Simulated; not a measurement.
# AuO5H10, a composed functional: a self-consistent calculation at fixed positions

Program: an electronic-structure code (development build), plane waves with its own PAW datasets. The system is an isolated atom, molecule or cluster in a periodic box.

## Input

Lengths are in Å, energies in eV and positions fractional. Keys for the starting density, mixing and convergence are left out.

```yaml
crystal:
  lattice:
    - [12.181867, 0.0, 0.0]
    - [0.0, 12.181867, 0.0]
    - [0.0, 0.0, 12.181867]
  atoms:
    - { symbol: Au, position: [0.5, 0.5, 0.5] }
    - { symbol: O, position: [0.653674147, 0.5, 0.5] }
    - { symbol: H, position: [0.701450074, 0.5, 0.563701236] }
    - { symbol: H, position: [0.701450074, 0.5, 0.436298764] }
    - { symbol: O, position: [0.423162926, 0.633085715, 0.5] }
    - { symbol: H, position: [0.399274963, 0.674460882, 0.563701236] }
    - { symbol: H, position: [0.399274963, 0.674460882, 0.436298764] }
    - { symbol: O, position: [0.423162926, 0.366914285, 0.5] }
    - { symbol: H, position: [0.399274963, 0.325539118, 0.563701236] }
    - { symbol: H, position: [0.399274963, 0.325539118, 0.436298764] }
    - { symbol: O, position: [0.5, 0.5, 0.653674147] }
    - { symbol: H, position: [0.5, 0.563701236, 0.701450074] }
    - { symbol: H, position: [0.5, 0.436298764, 0.701450074] }
    - { symbol: O, position: [0.5, 0.5, 0.346325853] }
    - { symbol: H, position: [0.5, 0.563701236, 0.298549926] }
    - { symbol: H, position: [0.5, 0.436298764, 0.298549926] }
kpoints:
  mp_grid: { grid: [1, 1, 1], shift: [0.0, 0.0, 0.0] }
magnetization:
  spin_polarized: true
scf:
  occupations: { method: fermi_dirac }
hamiltonian:
  pseudopotentials: { kind: paw }
  xc: { exchange: r2scan, correlation: pbe }
basis:
  ecutwfc: 500
```

## Result

- Free energy: -16150.6411 eV per cell, -1009.4151 eV per atom (its zero depends on the PAW datasets)
- Energy extrapolated to zero smearing: -16150.6136 eV per cell
- Valence electrons: 59
- k-points at the start of the run: 1
- Spin: collinear
- Total spin moment of the cell: about 0.9 μB

Electrons near each atom are the smooth valence density's integral over a sphere (radii in Å: Au 1.40, O 0.95, H 0.66). The spheres may overlap, only waves up to 11 Å⁻¹ are summed, and the values aren't ionic charges. The spin moments are the program's own, from other spheres that don't overlap.

| Atom | Electrons | Spin moment, μB |
|---|---|---|
| Au 1 | 19.55 | -0.04 |
| O 2 | 6.16 | 0.00 |
| H 3 | 1.05 | 0.00 |
| H 4 | 1.05 | 0.00 |
| O 5 | 6.16 | 0.00 |
| H 6 | 1.05 | 0.00 |
| H 7 | 1.05 | 0.00 |
| O 8 | 6.16 | 0.00 |
| H 9 | 1.05 | 0.00 |
| H 10 | 1.05 | 0.00 |
| O 11 | 6.16 | 0.00 |
| H 12 | 1.04 | 0.00 |
| H 13 | 1.04 | 0.00 |
| O 14 | 6.16 | 0.00 |
| H 15 | 1.04 | 0.00 |
| H 16 | 1.04 | 0.00 |

Long-wave Fourier components of the smooth valence density, as its integral over the cell times exp(-iG·r), in electrons:

| h k l | d, Å | Re | Im |
|---|---|---|---|
| 0 0 1 | 12.182 | -49.1 | 0.00 |
| 0 1 0 | 12.182 | -51.1 | 0.00 |
| 1 0 0 | 12.182 | -51.4 | -1.07 |
| 0 1 1 | 8.614 | 42.1 | 0.00 |
| 0 1 -1 | 8.614 | 42.1 | 0.00 |
| 1 0 1 | 8.614 | 42.2 | 0.98 |
| 1 0 -1 | 8.614 | 42.2 | 0.98 |
| 1 1 0 | 8.614 | 44.8 | -1.82 |
| 1 -1 0 | 8.614 | 44.8 | -1.82 |
| 1 1 1 | 7.033 | -36.3 | 1.74 |
| 1 1 -1 | 7.033 | -36.3 | 1.74 |
| 1 -1 1 | 7.033 | -36.3 | 1.74 |
| 1 -1 -1 | 7.033 | -36.3 | 1.74 |
| 0 0 2 | 6.091 | 30.8 | 0.00 |

This state isn't known to be the ground state.
